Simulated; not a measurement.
# Ba2O6MnW, PBE +U: a self-consistent calculation at fixed positions

Program: an electronic-structure code (development build), plane waves with its own PAW datasets. The cell is strained, with displaced atoms. It was generated, and needn't be a real material.

## Input

Lengths are in Å, energies in eV and positions fractional. Keys for the starting density, mixing and convergence are left out.

```yaml
crystal:
  lattice:
    - [0.05524, 4.206054, 4.039915]
    - [4.14373, -0.050305, 4.145459]
    - [4.17197, 4.339839, -0.078544]
  atoms:
    - { symbol: Ba, position: [0.264697, 0.252596, 0.245986], spin: 0.0 }
    - { symbol: Ba, position: [0.742727, 0.762735, 0.752687], spin: 0.0 }
    - { symbol: O, position: [0.738998, 0.241068, 0.236335], spin: 0.0 }
    - { symbol: O, position: [0.240529, 0.760933, 0.270848], spin: 0.0 }
    - { symbol: O, position: [0.262455, 0.722427, 0.737177], spin: 0.0 }
    - { symbol: O, position: [0.744118, 0.256164, 0.749301], spin: 0.0 }
    - { symbol: O, position: [0.261422, 0.248515, 0.760201], spin: 0.0 }
    - { symbol: O, position: [0.746444, 0.721528, 0.264435], spin: 0.0 }
    - { symbol: Mn, position: [0.000759, 0.991828, 0.029043], spin: 4.5 }
    - { symbol: W, position: [0.507731, 0.522157, 0.467712], spin: 1.0 }
kpoints:
  mp_grid: { grid: [4, 4, 4], shift: [0.0, 0.5, 0.0] }
magnetization:
  spin_polarized: true
scf:
  occupations: { method: methfessel_paxton, width: 0.0289 }
  lower_state_search: "off"
hamiltonian:
  pseudopotentials: { kind: paw }
  xc: pbe
  hubbard:
    projectors: all-electron-ortho-atomic
    sites:
      - { species: Mn, l: d, u_eff: 3.25 }
      - { species: W, l: d, u_eff: 2.85 }
basis:
  ecutwfc: 420
```

## Result

- Free energy: -29591.1833 eV per cell, -2959.1183 eV per atom (its zero depends on the PAW datasets)
- Energy extrapolated to zero smearing: -29591.1833 eV per cell
- Valence electrons: 85
- k-points at the start of the run: 32
- Spin: collinear
- Total spin moment of the cell: about 5.0 μB

Electrons near each atom are the smooth valence density's integral over a sphere (radii in Å: Ba 1.40, O 0.95, Mn 1.40, W 1.40). The spheres may overlap, only waves up to 11 Å⁻¹ are summed, and the values aren't ionic charges. The spin moments are the program's own, from other spheres that don't overlap.

| Atom | Electrons | Spin moment, μB |
|---|---|---|
| Ba 1 | 7.37 | 0.00 |
| Ba 2 | 7.36 | 0.00 |
| O 3 | 5.70 | 0.01 |
| O 4 | 5.70 | 0.02 |
| O 5 | 5.67 | 0.01 |
| O 6 | 5.58 | 0.02 |
| O 7 | 5.62 | 0.03 |
| O 8 | 5.78 | 0.01 |
| Mn 9 | 14.43 | 3.83 |
| W 10 | 12.82 | 0.08 |

Long-wave Fourier components of the smooth valence density, as the integral over the cell of the density times exp(-iG·r), in electrons:

| h k l | d, Å | Re | Im |
|---|---|---|---|
| 0 0 1 | 4.921 | 1.69 | -4.09 |
| 0 1 0 | 4.880 | 1.39 | 1.64 |
| 1 1 1 | 4.803 | 0.53 | -1.82 |
| 1 0 0 | 4.720 | 0.33 | 0.44 |
| 1 0 1 | 4.294 | 20.6 | -0.65 |
| 0 1 1 | 4.130 | 21.0 | -3.63 |
| 1 1 0 | 4.129 | 20.9 | -0.05 |
| 0 1 -1 | 3.044 | 14.9 | -1.74 |
| 1 1 2 | 3.007 | 14.9 | -4.23 |
| 1 -1 0 | 2.947 | 14.8 | -0.68 |
| 1 2 1 | 2.930 | 15.1 | -7.05 |
| 2 1 1 | 2.913 | 14.4 | -0.11 |
| 1 0 -1 | 2.909 | 14.2 | 1.21 |
| 1 0 2 | 2.616 | 5.17 | -5.60 |

This state isn't known to be the ground state.
